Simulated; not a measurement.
# Co2Sb2S2, a composed functional: a self-consistent calculation at fixed positions

Program: an electronic-structure code (development build), plane waves with its own PAW datasets. The cell matches entry 9004093 of the Crystallography Open Database, at 1.004 times its volume per atom.

## Input

Lengths are in Å, energies in eV and positions fractional. Keys for the starting density, mixing and convergence are left out.

```yaml
crystal:
  lattice:
    - [4.879868, 0.0, 0.0]
    - [0.0, 5.860248, 0.0]
    - [0.0, 0.0, 3.613085]
  atoms:
    - { symbol: Co, position: [0.2806, 0.0, 0.0], spin: 3.0 }
    - { symbol: Co, position: [0.7194, 0.5, 0.5], spin: 3.0 }
    - { symbol: Sb, position: [0.0412, 0.374, 0.0] }
    - { symbol: Sb, position: [0.9588, 0.874, 0.5] }
    - { symbol: S, position: [0.454, 0.6337, 0.0] }
    - { symbol: S, position: [0.546, 0.1337, 0.5] }
kpoints:
  mp_grid: { grid: [4, 3, 5], shift: [0, 0, 0] }
magnetization:
  spin_polarized: true
scf:
  occupations: { method: fermi_dirac, width: 0.0375 }
hamiltonian:
  pseudopotentials: { kind: paw }
  xc: { exchange: pbe, correlation: pbe, exx: { coeff: 0.428 } }
basis:
  ecutwfc: 420
```

## Result

- Free energy: -25036.3124 eV per cell, -4172.7187 eV per atom (its zero depends on the PAW datasets)
- Energy extrapolated to zero smearing: -25036.3120 eV per cell
- Valence electrons: 76
- k-points at the start of the run: 18
- Spin: collinear
- Total spin moment of the cell: about 4.0 μB

Electrons near each atom are the smooth valence density's integral over a sphere (radii in Å: Co 1.39, Sb 1.40, S 1.32). The spheres may overlap, only waves up to 11 Å⁻¹ are summed, and the values aren't ionic charges. The spin moments are the program's own, from other spheres that don't overlap.

| Atom | Electrons | Spin moment, μB |
|---|---|---|
| Co 1 | 16.95 | 2.23 |
| Co 2 | 16.94 | 2.23 |
| Sb 3 | 13.27 | -0.11 |
| Sb 4 | 13.26 | -0.11 |
| S 5 | 5.54 | 0.05 |
| S 6 | 5.55 | 0.05 |

Long-wave Fourier components of the smooth valence density, as its integral over the cell times exp(-iG·r), in electrons:

| h k l | d, Å | Re | Im |
|---|---|---|---|
| 1 0 0 | 4.880 | 8.92 | 0.00 |
| 1 1 0 | 3.750 | -2.31 | -22.1 |
| 1 -1 0 | 3.750 | 2.30 | -22.1 |
| 0 1 1 | 3.075 | 9.16 | -8.78 |
| 0 1 -1 | 3.075 | 9.16 | -8.77 |
| 0 2 0 | 2.930 | 23.9 | 12.3 |
| 1 0 1 | 2.904 | 0.00 | -30.2 |
| 1 0 -1 | 2.904 | 0.00 | -30.2 |
| 1 1 1 | 2.602 | -12.4 | -13.5 |
| 1 1 -1 | 2.602 | -12.4 | -13.5 |
| 1 -1 1 | 2.602 | -12.4 | 13.5 |
| 1 -1 -1 | 2.602 | -12.4 | 13.5 |
| 1 2 0 | 2.512 | -4.05 | 18.0 |
| 1 -2 0 | 2.512 | -4.05 | -18.0 |

This state isn't known to be the ground state.
